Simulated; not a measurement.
# La2In2Pd4, r2SCAN: a self-consistent calculation at fixed positions

Program: an electronic-structure code (development build), plane waves with its own PAW datasets. The cell matches entry 2000487 of the Crystallography Open Database, at 1.030 times its volume per atom.

## Input

Lengths are in Å, energies in eV and positions fractional. Keys for the starting density, mixing and convergence are left out.

```yaml
crystal:
  lattice:
    - [4.6899739, 0.0, 0.0]
    - [-2.34498695, 4.0616315, 0.0]
    - [0.0, 0.0, 9.4455842]
  atoms:
    - { symbol: La, position: [0.3333, 0.6667, 0.25] }
    - { symbol: La, position: [0.6666, 0.3333, 0.75] }
    - { symbol: In, position: [0.0, 0.0, 0.0] }
    - { symbol: In, position: [0.0, 0.0, 0.5] }
    - { symbol: Pd, position: [0.3333, 0.6667, 0.5773] }
    - { symbol: Pd, position: [0.6666, 0.3333, 0.0773] }
    - { symbol: Pd, position: [0.3333, 0.6667, 0.9227] }
    - { symbol: Pd, position: [0.6667, 0.3334, 0.4227] }
kpoints:
  mp_grid: { grid: [5, 5, 2], shift: [0.0, 0.0, 0.0] }
magnetization:
  spin_polarized: false
scf:
  occupations: { method: fermi_dirac }
  lower_state_search: "off"
hamiltonian:
  pseudopotentials: { kind: paw }
  xc: r2scan
basis:
  ecutwfc: 500
```

## Result

- Free energy: -51702.8189 eV per cell, -6462.8524 eV per atom (its zero depends on the PAW datasets)
- Energy extrapolated to zero smearing: -51702.7248 eV per cell
- Valence electrons: 120
- k-points at the start of the run: 26
- Spin: not polarised

Electrons near each atom are the smooth valence density's integral over a sphere (radii in Å: La 1.40, In 1.40, Pd 1.40). The spheres may overlap, only waves up to 11 Å⁻¹ are summed, and the values aren't ionic charges.

| Atom | Electrons |
|---|---|
| La 1 | 8.17 |
| La 2 | 8.17 |
| In 3 | 11.55 |
| In 4 | 11.55 |
| Pd 5 | 17.33 |
| Pd 6 | 17.33 |
| Pd 7 | 17.33 |
| Pd 8 | 17.33 |

Long-wave Fourier components of the smooth valence density, as its integral over the cell times exp(-iG·r), in electrons:

| h k l | d, Å | Re | Im |
|---|---|---|---|
| 0 0 2 | 4.723 | 40.4 | 0.00 |
| 1 0 0 | 4.062 | -15.5 | -0.01 |
| 1 -1 0 | 4.062 | -15.5 | -0.01 |
| 0 1 0 | 4.062 | -15.5 | 0.00 |
| 1 0 1 | 3.731 | 12.5 | 0.00 |
| 1 0 -1 | 3.731 | -12.5 | 0.00 |
| 1 -1 1 | 3.731 | -12.5 | 0.00 |
| 1 -1 -1 | 3.731 | 12.5 | 0.00 |
| 0 1 1 | 3.731 | -12.5 | 0.00 |
| 0 1 -1 | 3.731 | 12.5 | -0.01 |
| 1 0 2 | 3.079 | 6.18 | 0.00 |
| 1 0 -2 | 3.079 | 6.19 | -0.01 |
| 1 -1 2 | 3.079 | 6.18 | 0.00 |
| 1 -1 -2 | 3.079 | 6.18 | 0.00 |

This state isn't known to be the ground state.
